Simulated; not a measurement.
# Si4Nb4Ir4, PBE: a self-consistent calculation at fixed positions

Program: an electronic-structure code (development build), plane waves with its own PAW datasets. The cell is strained, with displaced atoms. It was generated, and needn't be a real material.

## Input

Lengths are in Å, energies in eV and positions fractional. Keys for the starting density, mixing and convergence are left out.

```yaml
crystal:
  lattice:
    - [6.400473, -0.032344, 0.049024]
    - [-0.01914, 3.843266, 0.007931]
    - [0.055632, 0.015209, 7.362684]
  atoms:
    - { symbol: Si, position: [0.723621, 0.257006, 0.373424] }
    - { symbol: Si, position: [0.777785, 0.7497, 0.87687] }
    - { symbol: Si, position: [0.232107, 0.254931, 0.126661] }
    - { symbol: Si, position: [0.269515, 0.766031, 0.620901] }
    - { symbol: Nb, position: [0.980543, 0.23929, 0.66397] }
    - { symbol: Nb, position: [0.52091, 0.75345, 0.168919] }
    - { symbol: Nb, position: [0.46994, 0.258005, 0.816307] }
    - { symbol: Nb, position: [0.024441, 0.754247, 0.334075] }
    - { symbol: Ir, position: [0.355297, 0.249193, 0.436777] }
    - { symbol: Ir, position: [0.141805, 0.746626, 0.933432] }
    - { symbol: Ir, position: [0.852719, 0.252624, 0.063879] }
    - { symbol: Ir, position: [0.652042, 0.763127, 0.55722] }
kpoints:
  mp_grid: { grid: [3, 5, 3], shift: [0.5, 0.5, 0.5] }
magnetization:
  spin_polarized: false
scf:
  occupations: { method: fermi_dirac }
  lower_state_search: "off"
hamiltonian:
  pseudopotentials: { kind: paw }
  xc: pbe
basis:
  ecutwfc: 420
```

## Result

- Free energy: -68503.7080 eV per cell, -5708.6423 eV per atom (its zero depends on the PAW datasets)
- Energy extrapolated to zero smearing: -68503.6346 eV per cell
- Valence electrons: 136
- k-points at the start of the run: 23
- Spin: not polarised

Electrons near each atom are the smooth valence density's integral over a sphere (radii in Å: Si 1.40, Nb 1.40, Ir 1.40). The spheres may overlap, only waves up to 11 Å⁻¹ are summed, and the values aren't ionic charges.

| Atom | Electrons |
|---|---|
| Si 1 | 4.25 |
| Si 2 | 4.13 |
| Si 3 | 4.07 |
| Si 4 | 4.22 |
| Nb 5 | 11.34 |
| Nb 6 | 11.31 |
| Nb 7 | 11.28 |
| Nb 8 | 11.33 |
| Ir 9 | 16.38 |
| Ir 10 | 16.31 |
| Ir 11 | 16.30 |
| Ir 12 | 16.33 |

Long-wave Fourier components of the smooth valence density, as the integral over the cell of the density times exp(-iG·r), in electrons:

| h k l | d, Å | Re | Im |
|---|---|---|---|
| 0 0 1 | 7.362 | -1.85 | -0.03 |
| 1 0 0 | 6.400 | 0.67 | -0.28 |
| 1 0 1 | 4.867 | 13.9 | 0.55 |
| 1 0 -1 | 4.794 | 11.9 | -0.64 |
| 0 1 0 | 3.843 | 1.22 | -0.02 |
| 0 0 2 | 3.681 | 15.6 | -0.09 |
| 0 1 1 | 3.413 | 3.77 | 0.75 |
| 0 1 -1 | 3.401 | -7.49 | 0.28 |
| 1 -1 0 | 3.309 | 0.72 | -0.10 |
| 1 1 0 | 3.280 | -0.52 | 1.45 |
| 1 0 2 | 3.212 | 23.7 | 2.07 |
| 2 0 0 | 3.200 | 11.3 | 0.51 |
| 1 0 -2 | 3.170 | -20.8 | 1.02 |
| 1 -1 1 | 3.023 | -23.9 | 1.03 |

This state isn't known to be the ground state.
